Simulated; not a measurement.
# Li2GaAg, PBE: a self-consistent calculation at fixed positions

Program: an electronic-structure code (development build), plane waves with its own PAW datasets. The cell is a known structure type with other elements put in, then strained and with its atoms displaced. It was generated, and needn't be a real material.

## Input

Lengths are in Å, energies in eV and positions fractional. Keys for the starting density, mixing and convergence are left out.

```yaml
crystal:
  lattice:
    - [0.032861, 3.132589, 3.093758]
    - [3.112218, 0.053725, 3.072894]
    - [3.185514, 3.185022, -0.019572]
  atoms:
    - { symbol: Li, position: [0.268815, 0.265176, 0.244387] }
    - { symbol: Li, position: [0.5229, 0.486829, 0.493985] }
    - { symbol: Ga, position: [0.003785, 0.000103, 0.012053] }
    - { symbol: Ag, position: [0.738686, 0.739446, 0.78337] }
kpoints:
  mp_grid: { grid: [5, 5, 5], shift: [0.0, 0.5, 0.0] }
magnetization:
  spin_polarized: false
scf:
  occupations: { method: fermi_dirac }
  lower_state_search: "off"
hamiltonian:
  pseudopotentials: { kind: paw }
  xc: pbe
basis:
  ecutwfc: 420
```

## Result

- Free energy: -11784.1102 eV per cell, -2946.0275 eV per atom (its zero depends on the PAW datasets)
- Energy extrapolated to zero smearing: -11784.0846 eV per cell
- Valence electrons: 38
- k-points at the start of the run: 63
- Spin: not polarised

Electrons near each atom are the smooth valence density's integral over a sphere (radii in Å: Li 1.40, Ga 1.40, Ag 1.40). The spheres may overlap, only waves up to 11 Å⁻¹ are summed, and the values aren't ionic charges.

| Atom | Electrons |
|---|---|
| Li 1 | 2.80 |
| Li 2 | 2.86 |
| Ga 3 | 12.04 |
| Ag 4 | 18.16 |

Long-wave Fourier components of the smooth valence density, as the integral over the cell of the density times exp(-iG·r), in electrons:

| h k l | d, Å | Re | Im |
|---|---|---|---|
| 0 0 1 | 3.657 | 11.0 | 11.0 |
| 1 1 1 | 3.626 | 7.20 | -13.1 |
| 1 0 0 | 3.577 | 6.62 | 12.1 |
| 0 1 0 | 3.545 | 6.70 | 11.8 |
| 0 1 1 | 3.131 | -3.61 | 1.49 |
| 1 0 1 | 3.131 | -3.63 | 0.83 |
| 1 1 0 | 3.093 | -3.49 | -1.71 |
| 1 1 2 | 2.252 | 19.8 | -4.20 |
| 1 0 -1 | 2.215 | 19.6 | 2.49 |
| 2 1 1 | 2.201 | 19.8 | -1.64 |
| 0 1 -1 | 2.199 | 19.5 | 2.98 |
| 1 2 1 | 2.186 | 19.7 | -1.12 |
| 1 -1 0 | 2.177 | 19.7 | -0.51 |
| 0 1 2 | 1.910 | 2.49 | -7.08 |

This state isn't known to be the ground state.
